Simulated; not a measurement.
# Lu2Ru2As2S2, LDA: a self-consistent calculation at fixed positions

Program: an electronic-structure code (development build), plane waves with its own PAW datasets. The cell is a known structure type with other elements put in, at an estimated volume. It was generated, and needn't be a real material.

## Input

Lengths are in Å, energies in eV and positions fractional. Keys for the starting density, mixing and convergence are left out.

```yaml
crystal:
  lattice:
    - [4.151366, 0.0, 0.0]
    - [0.0, 4.151366, 0.0]
    - [0.0, 0.0, 8.323585]
  atoms:
    - { symbol: Lu, position: [0.25, 0.25, 0.13338] }
    - { symbol: Lu, position: [0.75, 0.75, 0.86662] }
    - { symbol: Ru, position: [0.75, 0.25, 0.5], spin: 2, spin_axis: [-0.18419, 0.76079, -0.62231] }
    - { symbol: Ru, position: [0.25, 0.75, 0.5], spin: 2, spin_axis: [0.1169, 0.65065, -0.75033] }
    - { symbol: As, position: [0.25, 0.25, 0.6664] }
    - { symbol: As, position: [0.75, 0.75, 0.3336] }
    - { symbol: S, position: [0.75, 0.25, 0.0] }
    - { symbol: S, position: [0.25, 0.75, 0.0] }
kpoints:
  mp_grid: { grid: [4, 4, 2], shift: [0.0, 0.0, 0.5] }
magnetization:
  noncollinear: true
  spin_orbit: false
scf:
  occupations: { method: fermi_dirac }
hamiltonian:
  pseudopotentials: { kind: paw }
  xc: lda
basis:
  ecutwfc: 420
```

## Result

- Free energy: -51794.7079 eV per cell, -6474.3385 eV per atom (its zero depends on the PAW datasets)
- Energy extrapolated to zero smearing: -51794.6787 eV per cell
- Valence electrons: 124
- k-points at the start of the run: 6
- Spin: spinor wavefunctions, with every site's spin moment under 0.01 μB

Electrons near each atom are the smooth valence density's integral over a sphere (radii in Å: Lu 1.40, Ru 1.40, As 1.40, S 1.32). The spheres may overlap, only waves up to 11 Å⁻¹ are summed, and the values aren't ionic charges.

| Atom | Electrons |
|---|---|
| Lu 1 | 23.44 |
| Lu 2 | 23.44 |
| Ru 3 | 15.21 |
| Ru 4 | 15.21 |
| As 5 | 14.30 |
| As 6 | 14.30 |
| S 7 | 5.97 |
| S 8 | 5.97 |

Long-wave Fourier components of the smooth valence density, as its integral over the cell times exp(-iG·r), in electrons:

| h k l | d, Å | Re | Im |
|---|---|---|---|
| 0 0 1 | 8.324 | -1.72 | 0.00 |
| 0 0 2 | 4.162 | 16.3 | 0.00 |
| 0 1 1 | 3.715 | -8.81 | 0.00 |
| 0 1 -1 | 3.715 | 8.81 | 0.00 |
| 1 0 1 | 3.715 | -8.81 | 0.00 |
| 1 0 -1 | 3.715 | 8.81 | 0.00 |
| 0 1 2 | 2.939 | -51.1 | 0.00 |
| 0 1 -2 | 2.939 | 51.1 | 0.00 |
| 1 0 2 | 2.939 | -51.1 | 0.00 |
| 1 0 -2 | 2.939 | 51.1 | 0.00 |
| 1 1 0 | 2.936 | -29.6 | 0.00 |
| 1 -1 0 | 2.936 | 29.6 | 0.00 |
| 0 0 3 | 2.775 | -20.6 | 0.00 |
| 1 1 1 | 2.768 | -25.6 | 0.00 |

This state isn't known to be the ground state.
